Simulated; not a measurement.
# Zn8Au4Cu4, PBE: a self-consistent calculation at fixed positions

Program: an electronic-structure code (development build), plane waves with its own PAW datasets. The cell is strained, with displaced atoms. It was generated, and needn't be a real material.

## Input

Lengths are in Å, energies in eV and positions fractional. Keys for the starting density, mixing and convergence are left out.

```yaml
crystal:
  lattice:
    - [-3.081834, 0.012133, 3.121753]
    - [3.099505, -6.19081, 3.115159]
    - [3.071932, 6.187502, 3.136116]
  atoms:
    - { symbol: Zn, position: [0.071335, 0.112635, 0.345914] }
    - { symbol: Zn, position: [0.029639, 0.643421, 0.898668] }
    - { symbol: Zn, position: [0.502261, 0.090353, 0.873945] }
    - { symbol: Zn, position: [0.481134, 0.668658, 0.381196] }
    - { symbol: Zn, position: [0.949214, 0.373035, 0.125673] }
    - { symbol: Zn, position: [0.977752, 0.88137, 0.633642] }
    - { symbol: Zn, position: [0.530202, 0.406119, 0.619983] }
    - { symbol: Zn, position: [0.555474, 0.893451, 0.123128] }
    - { symbol: Au, position: [0.005374, 0.996649, 0.005332] }
    - { symbol: Au, position: [0.985821, 0.509645, 0.470282] }
    - { symbol: Au, position: [0.528416, 0.026664, 0.500877] }
    - { symbol: Au, position: [0.533071, 0.497641, 0.038718] }
    - { symbol: Cu, position: [0.967512, 0.255667, 0.752737] }
    - { symbol: Cu, position: [0.959412, 0.724383, 0.249965] }
    - { symbol: Cu, position: [0.450459, 0.288488, 0.251384] }
    - { symbol: Cu, position: [0.501371, 0.723332, 0.771211] }
kpoints:
  mp_grid: { grid: [4, 3, 3], shift: [0.0, 0.5, 0.5] }
magnetization:
  spin_polarized: false
scf:
  occupations: { method: fermi_dirac }
  lower_state_search: "off"
hamiltonian:
  pseudopotentials: { kind: paw }
  xc: pbe
basis:
  ecutwfc: 420
```

## Result

- Free energy: -105650.5611 eV per cell, -6603.1601 eV per atom (its zero depends on the PAW datasets)
- Energy extrapolated to zero smearing: -105650.4790 eV per cell
- Valence electrons: 248
- k-points at the start of the run: 19
- Spin: not polarised

Electrons near each atom are the smooth valence density's integral over a sphere (radii in Å: Zn 1.40, Au 1.40, Cu 1.40). The spheres may overlap, only waves up to 11 Å⁻¹ are summed, and the values aren't ionic charges.

| Atom | Electrons |
|---|---|
| Zn 1 | 11.42 |
| Zn 2 | 11.40 |
| Zn 3 | 11.32 |
| Zn 4 | 11.52 |
| Zn 5 | 11.78 |
| Zn 6 | 11.26 |
| Zn 7 | 11.40 |
| Zn 8 | 11.51 |
| Au 9 | 18.13 |
| Au 10 | 18.00 |
| Au 11 | 17.96 |
| Au 12 | 18.03 |
| Cu 13 | 18.33 |
| Cu 14 | 18.66 |
| Cu 15 | 18.60 |
| Cu 16 | 18.60 |

Long-wave Fourier components of the smooth valence density, as its integral over the cell times exp(-iG·r), in electrons:

| h k l | d, Å | Re | Im |
|---|---|---|---|
| 0 1 0 | 7.166 | -5.71 | 3.81 |
| 0 0 1 | 7.161 | 4.85 | -9.99 |
| 0 1 -1 | 6.189 | 3.86 | -6.01 |
| 0 1 1 | 4.392 | 0.56 | 10.4 |
| 1 0 0 | 4.386 | -0.51 | 11.8 |
| 1 0 1 | 3.763 | -1.94 | 1.12 |
| 1 1 0 | 3.753 | -3.12 | -2.71 |
| 0 2 -1 | 3.736 | -4.20 | 7.29 |
| 0 1 -2 | 3.733 | 14.0 | -0.83 |
| 1 -1 0 | 3.729 | 7.35 | -3.60 |
| 1 0 -1 | 3.718 | 6.74 | 4.46 |
| 1 -1 1 | 3.588 | -13.9 | -10.5 |
| 0 2 0 | 3.583 | -1.73 | -5.20 |
| 0 0 2 | 3.580 | -11.2 | 1.52 |

This state isn't known to be the ground state.
